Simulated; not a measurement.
# Na2Sb2Au2, r2SCAN: a self-consistent calculation at fixed positions

Program: an electronic-structure code (development build), plane waves with its own PAW datasets. The cell is a known structure type with other elements put in, at an estimated volume. It was generated, and needn't be a real material.

## Input

Lengths are in Å, energies in eV and positions fractional. Keys for the starting density, mixing and convergence are left out.

```yaml
crystal:
  lattice:
    - [-2.308919, 3.779276, 3.932264]
    - [4.617839, 0.0, 0.0]
    - [2.308919, 3.779276, -3.932264]
  atoms:
    - { symbol: Na, position: [0.5913, 0.5913, 0.4087] }
    - { symbol: Na, position: [0.2201, 0.7201, 0.7799] }
    - { symbol: Sb, position: [0.64643, 0.32323, 0.99997] }
    - { symbol: Sb, position: [3.0e-05, 0.32323, 0.35357] }
    - { symbol: Au, position: [0.2028, 0.0, 0.2028] }
    - { symbol: Au, position: [0.7972, 0.0, 0.7972] }
kpoints:
  mp_grid: { grid: [4, 5, 4], shift: [0.0, 0.0, 0.0] }
magnetization:
  spin_polarized: false
scf:
  occupations: { method: gaussian, width: 0.072 }
  lower_state_search: "off"
hamiltonian:
  pseudopotentials: { kind: paw }
  xc: r2scan
basis:
  ecutwfc: 500
```

## Result

- Free energy: -42304.6258 eV per cell, -7050.7710 eV per atom (its zero depends on the PAW datasets)
- Energy extrapolated to zero smearing: -42304.6209 eV per cell
- Valence electrons: 86
- k-points at the start of the run: 27
- Spin: not polarised

Electrons near each atom are the smooth valence density's integral over a sphere (radii in Å: Na 1.40, Sb 1.40, Au 1.40). The spheres may overlap, only waves up to 11 Å⁻¹ are summed, and the values aren't ionic charges.

| Atom | Electrons |
|---|---|
| Na 1 | 8.28 |
| Na 2 | 8.24 |
| Sb 3 | 13.28 |
| Sb 4 | 13.28 |
| Au 5 | 17.95 |
| Au 6 | 17.95 |

Long-wave Fourier components of the smooth valence density, as its integral over the cell times exp(-iG·r), in electrons:

| h k l | d, Å | Re | Im |
|---|---|---|---|
| 0 0 1 | 5.450 | 9.26 | -6.45 |
| 1 0 0 | 5.450 | 9.26 | 6.45 |
| 0 1 0 | 3.982 | 11.5 | -8.15 |
| 1 -1 -1 | 3.982 | 11.5 | -8.15 |
| 0 1 1 | 3.941 | -1.27 | 0.00 |
| 1 -1 0 | 3.941 | -1.27 | 0.00 |
| 1 0 -1 | 3.932 | 11.7 | 7.66 |
| 1 0 1 | 3.779 | -21.6 | 0.00 |
| 0 1 -1 | 2.784 | 19.5 | -9.36 |
| 1 1 0 | 2.784 | 19.5 | -9.36 |
| 1 -1 -2 | 2.784 | 19.5 | -9.36 |
| 2 -1 -1 | 2.784 | 19.5 | -9.36 |
| 0 1 2 | 2.741 | -20.0 | -18.6 |
| 1 -1 1 | 2.741 | -20.0 | -18.6 |

This state isn't known to be the ground state.
